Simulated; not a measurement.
# MnBe7S8, r2SCAN: a self-consistent calculation at fixed positions

Program: an electronic-structure code (development build), plane waves with its own PAW datasets. The cell is a crystal's, with a point defect. It was generated, and needn't be a real material.

## Input

Lengths are in Å, energies in eV and positions fractional. Keys for the starting density, mixing and convergence are left out.

```yaml
crystal:
  lattice:
    - [0.0, 4.86174939, 4.86174939]
    - [4.86174939, 0.0, 4.86174939]
    - [4.86174939, 4.86174939, 0.0]
  atoms:
    - { symbol: Mn, position: [0.0, 0.0, 0.0], spin: 5.0 }
    - { symbol: Be, position: [0.0, 0.0, 0.5] }
    - { symbol: Be, position: [0.0, 0.5, 0.0] }
    - { symbol: Be, position: [0.0, 0.5, 0.5] }
    - { symbol: Be, position: [0.5, 0.0, 0.0] }
    - { symbol: Be, position: [0.5, 0.0, 0.5] }
    - { symbol: Be, position: [0.5, 0.5, 0.0] }
    - { symbol: Be, position: [0.5, 0.5, 0.5] }
    - { symbol: S, position: [0.132055712, 0.132055712, 0.132055712] }
    - { symbol: S, position: [0.132055712, 0.132055712, 0.603832864] }
    - { symbol: S, position: [0.132055712, 0.603832864, 0.132055712] }
    - { symbol: S, position: [0.125, 0.625, 0.625] }
    - { symbol: S, position: [0.603832864, 0.132055712, 0.132055712] }
    - { symbol: S, position: [0.625, 0.125, 0.625] }
    - { symbol: S, position: [0.625, 0.625, 0.125] }
    - { symbol: S, position: [0.625, 0.625, 0.625] }
kpoints:
  mp_grid: { grid: [3, 3, 3], shift: [0.0, 0.0, 0.0] }
magnetization:
  spin_polarized: true
scf:
  occupations: { method: fermi_dirac, width: 0.012 }
hamiltonian:
  pseudopotentials: { kind: paw }
  xc: r2scan
basis:
  ecutwfc: 500
```

## Result

- Free energy: -11821.9848 eV per cell, -738.8740 eV per atom (its zero depends on the PAW datasets)
- Energy extrapolated to zero smearing: -11821.9848 eV per cell
- Valence electrons: 77
- k-points at the start of the run: 4
- Spin: collinear
- Total spin moment of the cell: about 5.0 μB

Electrons near each atom are the smooth valence density's integral over a sphere (radii in Å: Mn 1.40, Be 1.31, S 1.32). The spheres may overlap, only waves up to 11 Å⁻¹ are summed, and the values aren't ionic charges. The spin moments are the program's own, from other spheres that don't overlap.

| Atom | Electrons | Spin moment, μB |
|---|---|---|
| Mn 1 | 14.78 | 3.83 |
| Be 2 | 2.46 | 0.01 |
| Be 3 | 2.46 | 0.01 |
| Be 4 | 2.46 | 0.01 |
| Be 5 | 2.46 | 0.01 |
| Be 6 | 2.46 | 0.01 |
| Be 7 | 2.46 | 0.01 |
| Be 8 | 2.38 | 0.00 |
| S 9 | 5.72 | 0.04 |
| S 10 | 5.72 | 0.04 |
| S 11 | 5.72 | 0.04 |
| S 12 | 5.61 | 0.00 |
| S 13 | 5.72 | 0.04 |
| S 14 | 5.61 | 0.00 |
| S 15 | 5.61 | 0.00 |
| S 16 | 5.61 | 0.00 |

Long-wave Fourier components of the smooth valence density, as its integral over the cell times exp(-iG·r), in electrons:

| h k l | d, Å | Re | Im |
|---|---|---|---|
| 0 0 1 | 5.614 | 11.0 | -0.96 |
| 0 1 0 | 5.614 | 11.0 | -0.96 |
| 1 0 0 | 5.614 | 11.0 | -0.96 |
| 1 1 1 | 5.614 | 11.0 | 0.96 |
| 0 1 1 | 4.862 | 9.95 | 0.00 |
| 1 0 1 | 4.862 | 9.95 | 0.00 |
| 1 1 0 | 4.862 | 9.95 | 0.00 |
| 0 1 -1 | 3.438 | 10.5 | 0.00 |
| 1 0 -1 | 3.438 | 10.5 | 0.00 |
| 1 1 2 | 3.438 | 10.5 | 0.00 |
| 1 -1 0 | 3.438 | 10.5 | 0.00 |
| 1 2 1 | 3.438 | 10.5 | 0.00 |
| 2 1 1 | 3.438 | 10.5 | 0.00 |
| 0 1 2 | 2.932 | 9.61 | 0.22 |

This state isn't known to be the ground state.
